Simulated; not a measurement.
# Gd2PtSi4Al6Tb, a composed functional: a self-consistent calculation at fixed positions

Program: an electronic-structure code (development build), plane waves with its own PAW datasets. The cell is a crystal's, with a point defect. It was generated, and needn't be a real material.

## Input

Lengths are in Å, energies in eV and positions fractional. Keys for the starting density, mixing and convergence are left out.

```yaml
crystal:
  lattice:
    - [4.442933, 0.000753, 0.01359]
    - [-2.220815, 3.763988, -0.00424]
    - [-2.165693, 1.266467, 17.434004]
  atoms:
    - { symbol: Gd, position: [0.450526, 0.573414, 0.299544] }
    - { symbol: Gd, position: [0.570648, 0.440738, 0.699455] }
    - { symbol: Pt, position: [0.005146, 0.008151, 0.999268] }
    - { symbol: Si, position: [0.140299, 0.865312, 0.403852] }
    - { symbol: Si, position: [0.869546, 0.128782, 0.594225] }
    - { symbol: Si, position: [0.738729, 0.267302, 0.203089] }
    - { symbol: Si, position: [0.267457, 0.730855, 0.799852] }
    - { symbol: Al, position: [0.804641, 0.175006, 0.446605] }
    - { symbol: Al, position: [0.196677, 0.813882, 0.557731] }
    - { symbol: Al, position: [0.688693, 0.322268, 0.047149] }
    - { symbol: Al, position: [0.304875, 0.687997, 0.953356] }
    - { symbol: Al, position: [0.041122, 0.943424, 0.150924] }
    - { symbol: Al, position: [0.940364, 0.040748, 0.849131] }
    - { symbol: Tb, position: [0.541176, 0.536155, 0.505109] }
kpoints:
  mp_grid: { grid: [5, 5, 1], shift: [0.0, 0.0, 0.0] }
magnetization:
  spin_polarized: false
scf:
  occupations: { method: fermi_dirac }
  lower_state_search: "off"
hamiltonian:
  pseudopotentials: { kind: paw }
  xc:
    exchange: { pbe: { weight: 1.0, kappa: 0.679, mu: 0.2252 } }
    correlation: lda
basis:
  ecutwfc: 420
```

## Result

- Free energy: -47346.0014 eV per cell, -3381.8572 eV per atom (its zero depends on the PAW datasets)
- Energy extrapolated to zero smearing: -47345.3688 eV per cell
- Valence electrons: 107
- k-points at the start of the run: 13
- Spin: not polarised

Electrons near each atom are the smooth valence density's integral over a sphere (radii in Å: Gd 1.40, Pt 1.40, Si 1.40, Al 1.40, Tb 1.40). The spheres may overlap, only waves up to 11 Å⁻¹ are summed, and the values aren't ionic charges.

| Atom | Electrons |
|---|---|
| Gd 1 | 15.85 |
| Gd 2 | 15.85 |
| Pt 3 | 17.17 |
| Si 4 | 3.42 |
| Si 5 | 3.52 |
| Si 6 | 3.33 |
| Si 7 | 3.33 |
| Al 8 | 2.39 |
| Al 9 | 2.40 |
| Al 10 | 2.02 |
| Al 11 | 2.05 |
| Al 12 | 1.97 |
| Al 13 | 1.99 |
| Tb 14 | 17.42 |

Long-wave Fourier components of the smooth valence density, as its integral over the cell times exp(-iG·r), in electrons:

| h k l | d, Å | Re | Im |
|---|---|---|---|
| 0 0 1 | 17.440 | -12.5 | 0.65 |
| 0 0 2 | 8.720 | 10.9 | -1.13 |
| 0 0 3 | 5.813 | 17.4 | 2.26 |
| 0 0 4 | 4.360 | 34.7 | -1.71 |
| 1 0 0 | 3.818 | -19.2 | 4.73 |
| 1 -1 -1 | 3.814 | -19.0 | 0.54 |
| 1 -1 0 | 3.788 | 38.8 | -0.45 |
| 1 0 -1 | 3.783 | 37.2 | -4.63 |
| 0 1 0 | 3.754 | -18.8 | 3.68 |
| 0 1 1 | 3.727 | 37.2 | -4.75 |
| 1 0 1 | 3.679 | 24.6 | -4.16 |
| 1 -1 -2 | 3.667 | 22.5 | 0.86 |
| 0 1 -1 | 3.616 | 23.3 | -3.19 |
| 1 -1 1 | 3.599 | 7.21 | 0.88 |

This state isn't known to be the ground state.
